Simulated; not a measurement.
# GeLiGa, a composed functional: a self-consistent calculation at fixed positions

Program: an electronic-structure code (development build), plane waves with its own PAW datasets. The cell is a known structure type with other elements put in, then strained and with its atoms displaced. It was generated, and needn't be a real material.

## Input

Lengths are in Å, energies in eV and positions fractional. Keys for the starting density, mixing and convergence are left out.

```yaml
crystal:
  lattice:
    - [0.001824, 3.115688, 3.119167]
    - [3.113592, -0.007711, 3.128703]
    - [3.101236, 3.112868, 0.004644]
  atoms:
    - { symbol: Ge, position: [0.583263, 0.410683, 0.51805] }
    - { symbol: Li, position: [0.964419, 0.991859, 0.081662] }
    - { symbol: Ga, position: [0.213932, 0.197056, 0.296929] }
kpoints:
  mp_grid: { grid: [3, 3, 3], shift: [0, 0, 0] }
magnetization:
  spin_polarized: false
scf:
  occupations: { method: fermi_dirac, width: 0.1028 }
hamiltonian:
  pseudopotentials: { kind: paw }
  xc: { preset: r2scan0, exx: 0.266 }
basis:
  ecutwfc: 500
```

## Result

The hybrid ran on the mesh above. Its free energy and density were then corrected to a 5×5×5 mesh, by adding the change that an r2SCAN run showed between the two meshes.

- Free energy: -8295.8592 eV per cell, -2765.2864 eV per atom (its zero depends on the PAW datasets)
- Valence electrons: 30
- k-points at the start of the run: 14
- Spin: not polarised

Electrons near each atom are the smooth valence density's integral over a sphere (radii in Å: Ge 1.40, Li 1.40, Ga 1.40). The spheres may overlap, only waves up to 11 Å⁻¹ are summed, and the values aren't ionic charges.

| Atom | Electrons |
|---|---|
| Ge 1 | 12.90 |
| Li 2 | 2.67 |
| Ga 3 | 12.04 |

Long-wave Fourier components of the smooth valence density, as the integral over the cell of the density times exp(-iG·r), in electrons:

| h k l | d, Å | Re | Im |
|---|---|---|---|
| 0 1 0 | 3.609 | -3.76 | -15.0 |
| 1 1 1 | 3.597 | -11.3 | 9.85 |
| 1 0 0 | 3.594 | -5.13 | -3.89 |
| 0 0 1 | 3.590 | -11.7 | -9.28 |
| 1 1 0 | 3.122 | 3.81 | -4.04 |
| 1 0 1 | 3.118 | 0.48 | -5.77 |
| 0 1 1 | 3.107 | 1.25 | 3.01 |
| 0 1 -1 | 2.208 | 13.6 | 10.2 |
| 1 2 1 | 2.207 | 14.6 | 7.61 |
| 1 -1 0 | 2.204 | 12.5 | -7.39 |
| 2 1 1 | 2.204 | 14.5 | -0.84 |
| 1 1 2 | 2.197 | 16.2 | -2.70 |
| 1 0 -1 | 2.197 | 14.6 | 1.64 |
| 1 2 0 | 1.885 | -9.52 | 0.66 |

This state isn't known to be the ground state.
